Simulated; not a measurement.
# Pb2Ti2O6, r2SCAN +U: a self-consistent calculation at fixed positions

Program: an electronic-structure code (development build), plane waves with its own PAW datasets. The cell matches entry 9011192 of the Crystallography Open Database, at 0.980 times its volume per atom.

## Input

Lengths are in Å, energies in eV and positions fractional. Keys for the starting density, mixing and convergence are left out.

```yaml
crystal:
  lattice:
    - [3.8789852, 0.0, 4.12831306]
    - [0.0, 3.8789852, 0.0]
    - [3.8789852, 0.0, -4.12831306]
  atoms:
    - { symbol: Pb, position: [0.0, 0.0, 0.0] }
    - { symbol: Pb, position: [0.5, 0.0, 0.5] }
    - { symbol: Ti, position: [0.0195, 0.5, 0.4805] }
    - { symbol: Ti, position: [0.5195, 0.5, 0.9805] }
    - { symbol: O, position: [0.307, 0.5, 0.193] }
    - { symbol: O, position: [0.807, 0.5, 0.693] }
    - { symbol: O, position: [0.0585, 0.0, 0.4415] }
    - { symbol: O, position: [0.5585, 0.0, 0.9415] }
    - { symbol: O, position: [0.3085, 0.5, 0.6915] }
    - { symbol: O, position: [0.8085, 0.5, 0.1915] }
kpoints:
  mp_grid: { grid: [3, 5, 3], shift: [0.5, 0.0, 0.5] }
magnetization:
  spin_polarized: true
scf:
  occupations: { method: methfessel_paxton, width: 0.1712 }
hamiltonian:
  pseudopotentials: { kind: paw }
  xc: r2scan
  hubbard:
    projectors: all-electron-ortho-atomic
    sites: [{ species: Ti, l: d, u_eff: 6.29 }]
total_charge: 2
basis:
  ecutwfc: 500
```

## Result

- Free energy: -32281.1813 eV per cell, -3228.1181 eV per atom (its zero depends on the PAW datasets)
- Energy extrapolated to zero smearing: -32281.1813 eV per cell
- Valence electrons: 86
- k-points at the start of the run: 12
- Spin: collinear
- Total spin moment of the cell: about 0.7 μB

Electrons near each atom are the smooth valence density's integral over a sphere (radii in Å: Pb 1.40, Ti 1.40, O 0.95). The spheres may overlap, only waves up to 11 Å⁻¹ are summed, and the values aren't ionic charges. The spin moments are the program's own, from other spheres that don't overlap.

| Atom | Electrons | Spin moment, μB |
|---|---|---|
| Pb 1 | 11.61 | 0.03 |
| Pb 2 | 11.61 | 0.03 |
| Ti 3 | 11.79 | -0.01 |
| Ti 4 | 11.79 | -0.01 |
| O 5 | 5.68 | 0.03 |
| O 6 | 5.68 | 0.03 |
| O 7 | 5.68 | 0.16 |
| O 8 | 5.68 | 0.16 |
| O 9 | 5.69 | 0.14 |
| O 10 | 5.69 | 0.14 |

Long-wave Fourier components of the smooth valence density, as its integral over the cell times exp(-iG·r), in electrons:

| h k l | d, Å | Re | Im |
|---|---|---|---|
| 1 0 -1 | 4.128 | -5.12 | 11.2 |
| 0 1 0 | 3.879 | -8.45 | 0.00 |
| 1 0 1 | 3.879 | -8.43 | 0.00 |
| 0 0 2 | 2.827 | 20.5 | -2.46 |
| 1 1 -1 | 2.827 | 20.5 | 2.45 |
| 1 -1 -1 | 2.827 | 20.5 | 2.45 |
| 2 0 0 | 2.827 | 20.5 | 2.46 |
| 1 1 1 | 2.743 | 18.0 | 0.00 |
| 1 -1 1 | 2.743 | 18.0 | 0.00 |
| 0 1 2 | 2.285 | 16.0 | 11.7 |
| 0 1 -2 | 2.285 | 16.0 | -11.7 |
| 2 1 0 | 2.285 | 16.0 | -11.7 |
| 2 -1 0 | 2.285 | 16.0 | -11.7 |
| 2 0 -2 | 2.064 | 19.9 | -23.5 |

This state isn't known to be the ground state.
